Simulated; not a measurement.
# ThCl6Cs2, r2SCAN: a self-consistent calculation at fixed positions

Program: an electronic-structure code (development build), plane waves with its own PAW datasets. The cell is strained, with displaced atoms. It was generated, and needn't be a real material.

## Input

Lengths are in Å, energies in eV and positions fractional. Keys for the starting density, mixing and convergence are left out.

```yaml
crystal:
  lattice:
    - [7.775219, -0.275233, -0.150642]
    - [-4.125968, 6.642367, 0.158764]
    - [-0.119461, 0.076408, 5.981023]
  atoms:
    - { symbol: Th, position: [0.002727, 0.004138, 0.023852] }
    - { symbol: Cl, position: [0.186166, 0.834119, 0.256816] }
    - { symbol: Cl, position: [0.169264, 0.361738, 0.2932] }
    - { symbol: Cl, position: [0.62631, 0.837082, 0.274558] }
    - { symbol: Cl, position: [0.820053, 0.207867, 0.766317] }
    - { symbol: Cl, position: [0.38466, 0.19104, 0.726611] }
    - { symbol: Cl, position: [0.835765, 0.661757, 0.761675] }
    - { symbol: Cs, position: [0.351978, 0.676025, 0.76382] }
    - { symbol: Cs, position: [0.66654, 0.349526, 0.255058] }
kpoints:
  mp_grid: { grid: [3, 3, 3], shift: [0.5, 0.5, 0.0] }
magnetization:
  spin_polarized: false
scf:
  occupations: { method: gaussian, width: 0.0675 }
  lower_state_search: "off"
hamiltonian:
  pseudopotentials: { kind: paw }
  xc: r2scan
basis:
  ecutwfc: 500
```

## Result

- Free energy: -31138.3912 eV per cell, -3459.8212 eV per atom (its zero depends on the PAW datasets)
- Energy extrapolated to zero smearing: -31138.3912 eV per cell
- Valence electrons: 72
- k-points at the start of the run: 14
- Spin: not polarised

Electrons near each atom are the smooth valence density's integral over a sphere (radii in Å: Th 1.40, Cl 1.28, Cs 1.40). The spheres may overlap, only waves up to 11 Å⁻¹ are summed, and the values aren't ionic charges.

| Atom | Electrons |
|---|---|
| Th 1 | 8.27 |
| Cl 2 | 6.22 |
| Cl 3 | 6.20 |
| Cl 4 | 6.20 |
| Cl 5 | 6.19 |
| Cl 6 | 6.18 |
| Cl 7 | 6.21 |
| Cs 8 | 6.68 |
| Cs 9 | 6.68 |

Long-wave Fourier components of the smooth valence density, as its integral over the cell times exp(-iG·r), in electrons:

| h k l | d, Å | Re | Im |
|---|---|---|---|
| 1 -1 0 | 6.877 | 3.29 | -0.49 |
| 0 1 0 | 6.491 | 4.69 | -0.34 |
| 1 0 0 | 6.458 | 3.51 | 0.41 |
| 0 0 1 | 5.976 | 6.02 | -1.02 |
| 1 -1 -1 | 4.618 | 3.20 | 0.34 |
| 0 1 1 | 4.449 | 7.91 | -0.65 |
| 1 0 -1 | 4.431 | 9.56 | 2.91 |
| 1 -1 1 | 4.411 | 7.40 | -1.49 |
| 0 1 -1 | 4.346 | 4.62 | 2.86 |
| 1 0 1 | 4.344 | 4.36 | 0.24 |
| 1 -2 0 | 3.899 | 5.95 | -1.01 |
| 2 -1 0 | 3.878 | 6.59 | -0.98 |
| 1 1 0 | 3.669 | 5.11 | -0.86 |
| 2 -2 0 | 3.438 | -13.2 | -1.71 |

This state isn't known to be the ground state.
